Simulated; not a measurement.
# K3Ag6P3S12, r2SCAN: a self-consistent calculation at fixed positions

Program: an electronic-structure code (development build), plane waves with its own PAW datasets. The cell is a slab in vacuum. It was generated, and needn't be a real material.

## Input

Lengths are in Å, energies in eV and positions fractional. Keys for the starting density, mixing and convergence are left out.

```yaml
crystal:
  lattice:
    - [6.369258, 0.0, 0.0]
    - [-0.873761, -6.232335, 0.0]
    - [0.0, 0.0, 24.793647]
  atoms:
    - { symbol: K, position: [0.104364, 0.912257, 0.160094] }
    - { symbol: K, position: [0.623735, 0.416339, 0.3532] }
    - { symbol: K, position: [0.148028, 0.937813, 0.545357] }
    - { symbol: Ag, position: [0.096183, 0.391518, 0.063662] }
    - { symbol: Ag, position: [0.615777, 0.920979, 0.2571] }
    - { symbol: Ag, position: [0.139101, 0.434153, 0.449065] }
    - { symbol: Ag, position: [0.605274, 0.915904, 0.061771] }
    - { symbol: Ag, position: [0.082958, 0.407533, 0.251768] }
    - { symbol: Ag, position: [0.63799, 0.926843, 0.449504] }
    - { symbol: P, position: [0.606703, 0.414213, 0.164553] }
    - { symbol: P, position: [0.123858, 0.929197, 0.353246] }
    - { symbol: P, position: [0.658652, 0.438653, 0.543054] }
    - { symbol: S, position: [0.237738, 0.051299, 0.035889] }
    - { symbol: S, position: [0.757095, 0.578768, 0.229974] }
    - { symbol: S, position: [0.260267, 0.054207, 0.42332] }
    - { symbol: S, position: [0.644799, 0.099594, 0.157496] }
    - { symbol: S, position: [0.160437, 0.594375, 0.354696] }
    - { symbol: S, position: [0.689034, 0.103571, 0.545559] }
    - { symbol: S, position: [0.741492, 0.5438, 0.086306] }
    - { symbol: S, position: [0.267834, 0.062114, 0.283555] }
    - { symbol: S, position: [0.784362, 0.555926, 0.476036] }
    - { symbol: S, position: [0.290897, 0.446013, 0.159149] }
    - { symbol: S, position: [0.796062, 0.970427, 0.350411] }
    - { symbol: S, position: [0.324421, 0.456045, 0.548495] }
kpoints:
  mp_grid: { grid: [3, 3, 1], shift: [0.0, 0.5, 0.0] }
magnetization:
  spin_polarized: false
scf:
  occupations: { method: fermi_dirac }
  lower_state_search: "off"
hamiltonian:
  pseudopotentials: { kind: paw }
  xc: r2scan
basis:
  ecutwfc: 500
```

## Result

- Free energy: -63407.6778 eV per cell, -2641.9866 eV per atom (its zero depends on the PAW datasets)
- Energy extrapolated to zero smearing: -63407.4982 eV per cell
- Valence electrons: 228
- k-points at the start of the run: 5
- Spin: not polarised

Electrons near each atom are the smooth valence density's integral over a sphere (radii in Å: K 1.40, Ag 1.40, P 1.39, S 1.32). The spheres may overlap, only waves up to 11 Å⁻¹ are summed, and the values aren't ionic charges.

| Atom | Electrons |
|---|---|
| K 1 | 7.82 |
| K 2 | 7.82 |
| K 3 | 7.81 |
| Ag 4 | 17.88 |
| Ag 5 | 17.99 |
| Ag 6 | 17.95 |
| Ag 7 | 17.84 |
| Ag 8 | 17.93 |
| Ag 9 | 17.91 |
| P 10 | 5.29 |
| P 11 | 5.24 |
| P 12 | 5.04 |
| S 13 | 5.07 |
| S 14 | 5.47 |
| S 15 | 5.45 |
| S 16 | 5.46 |
| S 17 | 5.37 |
| S 18 | 5.32 |
| S 19 | 5.26 |
| S 20 | 5.44 |
| S 21 | 5.56 |
| S 22 | 5.45 |
| S 23 | 5.39 |
| S 24 | 5.29 |

Long-wave Fourier components of the smooth valence density, as its integral over the cell times exp(-iG·r), in electrons:

| h k l | d, Å | Re | Im |
|---|---|---|---|
| 0 0 1 | 24.794 | -29.1 | -119 |
| 0 0 2 | 12.397 | 28.2 | -14.4 |
| 0 0 3 | 8.264 | -21.0 | -27.4 |
| 1 0 0 | 6.308 | 1.34 | 0.74 |
| 0 1 0 | 6.232 | 4.90 | -6.53 |
| 0 0 4 | 6.198 | 31.0 | -21.5 |
| 1 0 1 | 6.113 | 4.35 | -2.74 |
| 1 0 -1 | 6.113 | -3.08 | 2.52 |
| 0 1 1 | 6.044 | -0.39 | -3.09 |
| 0 1 -1 | 6.044 | 2.97 | -1.45 |
| 1 0 2 | 5.622 | -1.78 | -3.08 |
| 1 0 -2 | 5.622 | -1.90 | -6.31 |
| 0 1 2 | 5.568 | -2.50 | -0.79 |
| 0 1 -2 | 5.568 | 7.58 | -3.06 |

This state isn't known to be the ground state.
